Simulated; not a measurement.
# NiCl2, RPBE +U with spin-orbit coupling: a self-consistent calculation at fixed positions

Program: an electronic-structure code (development build), plane waves with its own PAW datasets. The cell is strained, with displaced atoms. It was generated, and needn't be a real material.

## Input

Lengths are in Å, energies in eV and positions fractional. Keys for the starting density, mixing and convergence are left out.

```yaml
crystal:
  lattice:
    - [3.50485, 0.020792, 0.012672]
    - [-1.734419, 3.067555, 0.042719]
    - [0.008662, -1.959583, 5.850706]
  atoms:
    - { symbol: Ni, position: [0.019968, 0.00717, 0.995057], spin: 2, spin_axis: [0.13253, 0.75363, -0.64381] }
    - { symbol: Cl, position: [0.248828, 0.507206, 0.742714] }
    - { symbol: Cl, position: [0.774897, 0.482483, 0.265634] }
kpoints:
  mp_grid: { grid: [6, 6, 3], shift: [0.0, 0.0, 0.0] }
magnetization:
  noncollinear: true
  spin_orbit: true
scf:
  occupations: { method: fermi_dirac, width: 0.0288 }
hamiltonian:
  pseudopotentials: { kind: paw_fr }
  xc: rpbe
  hubbard:
    projectors: all-electron-ortho-atomic
    sites: [{ species: Ni, l: d, u_eff: 4.89 }]
basis:
  ecutwfc: 420
```

## Result

- Free energy: -8012.2269 eV per cell, -2670.7423 eV per atom (its zero depends on the PAW datasets)
- Energy extrapolated to zero smearing: -8012.2269 eV per cell
- Valence electrons: 32
- k-points at the start of the run: 108
- Spin: spinor wavefunctions
- Total spin moment of the cell: about (0.3, 1.5, -1.3) μB

Electrons near each atom are the smooth valence density's integral over a sphere (radii in Å: Ni 1.38, Cl 1.28). The spheres may overlap, only waves up to 11 Å⁻¹ are summed, and the values aren't ionic charges. The spin moments are the program's own, under a smooth weight round each atom that overlaps its neighbours', so an atom can show some of a neighbour's spin and they needn't add up to the total.

| Atom | Electrons | Spin moment (x, y, z), μB |
|---|---|---|
| Ni 1 | 16.90 | 0.22, 1.24, -1.06 |
| Cl 2 | 6.22 | 0.02, 0.09, -0.08 |
| Cl 3 | 6.19 | 0.02, 0.09, -0.08 |

Eigenvalues of the Hubbard occupation matrices (spin and orbital together):

- Ni 1 3d: 0.14 0.17 1.00 1.00 1.00 1.00 1.00 1.00 1.00 1.00

Long-wave Fourier components of the smooth valence density, as its integral over the cell times exp(-iG·r), in electrons:

| h k l | d, Å | Re | Im |
|---|---|---|---|
| 0 0 1 | 5.881 | 15.5 | 0.51 |
| 1 0 0 | 3.027 | 13.9 | -1.73 |
| 0 1 -1 | 3.015 | 14.4 | -0.96 |
| 1 -1 0 | 2.991 | 12.2 | -0.95 |
| 0 0 2 | 2.941 | 6.50 | 1.19 |
| 0 1 0 | 2.934 | 6.48 | -0.82 |
| 1 0 -1 | 2.872 | 6.41 | -1.74 |
| 1 -1 1 | 2.857 | 6.78 | 0.21 |
| 1 0 1 | 2.541 | 17.4 | -1.68 |
| 1 -1 -1 | 2.509 | 17.2 | -1.77 |
| 0 1 -2 | 2.487 | 17.0 | -0.90 |
| 0 1 1 | 2.356 | 11.6 | -0.17 |
| 1 -1 2 | 2.288 | 12.7 | -0.39 |
| 1 0 -2 | 2.288 | 11.5 | -2.16 |

This state isn't known to be the ground state.
